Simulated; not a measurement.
# Bi2O2Pb2, r2SCAN with spin-orbit coupling: a self-consistent calculation at fixed positions

Program: an electronic-structure code (development build), plane waves with its own PAW datasets. The cell is a known structure type with other elements put in, at an estimated volume. It was generated, and needn't be a real material.

## Input

Lengths are in Å, energies in eV and positions fractional. Keys for the starting density, mixing and convergence are left out.

```yaml
crystal:
  lattice:
    - [3.966733, 0.0, 0.0]
    - [0.0, 3.966733, 0.0]
    - [0.0, 0.0, 8.181641]
  atoms:
    - { symbol: Bi, position: [0.0, 0.5, 0.154] }
    - { symbol: Bi, position: [0.5, 0.0, 0.846] }
    - { symbol: O, position: [0.0, 0.0, 0.0] }
    - { symbol: O, position: [0.5, 0.5, 0.0] }
    - { symbol: Pb, position: [0.0, 0.5, 0.653] }
    - { symbol: Pb, position: [0.5, 0.0, 0.347] }
kpoints:
  mp_grid: { grid: [5, 5, 3], shift: [0.0, 0.0, 0.5] }
magnetization:
  noncollinear: true
  spin_orbit: true
scf:
  occupations: { method: fermi_dirac }
hamiltonian:
  pseudopotentials: { kind: paw_fr }
  xc: r2scan
basis:
  ecutwfc: 500
```

## Result

- Free energy: -49663.2632 eV per cell, -8277.2105 eV per atom (its zero depends on the PAW datasets)
- Energy extrapolated to zero smearing: -49663.2173 eV per cell
- Valence electrons: 70
- k-points at the start of the run: 12
- Spin: spinor wavefunctions, with every site's spin moment under 0.01 μB

Electrons near each atom are the smooth valence density's integral over a sphere (radii in Å: Bi 1.40, O 0.95, Pb 1.40). The spheres may overlap, only waves up to 11 Å⁻¹ are summed, and the values aren't ionic charges.

| Atom | Electrons |
|---|---|
| Bi 1 | 12.77 |
| Bi 2 | 12.77 |
| O 3 | 5.65 |
| O 4 | 5.65 |
| Pb 5 | 12.05 |
| Pb 6 | 12.05 |

Long-wave Fourier components of the smooth valence density, as its integral over the cell times exp(-iG·r), in electrons:

| h k l | d, Å | Re | Im |
|---|---|---|---|
| 0 0 1 | 8.182 | 12.4 | 0.00 |
| 0 0 2 | 4.091 | -3.71 | 0.00 |
| 0 1 1 | 3.569 | 0.00 | 0.86 |
| 0 1 -1 | 3.569 | 0.00 | -0.86 |
| 1 0 1 | 3.569 | 0.00 | -0.86 |
| 1 0 -1 | 3.569 | 0.00 | 0.86 |
| 0 1 2 | 2.848 | 0.00 | 27.2 |
| 0 1 -2 | 2.848 | 0.00 | -27.2 |
| 1 0 2 | 2.848 | 0.00 | -27.2 |
| 1 0 -2 | 2.848 | 0.00 | 27.2 |
| 1 1 0 | 2.805 | -19.8 | 0.00 |
| 1 -1 0 | 2.805 | -19.8 | 0.00 |
| 0 0 3 | 2.727 | 7.68 | 0.00 |
| 1 1 1 | 2.653 | 7.96 | 0.00 |

This state isn't known to be the ground state.
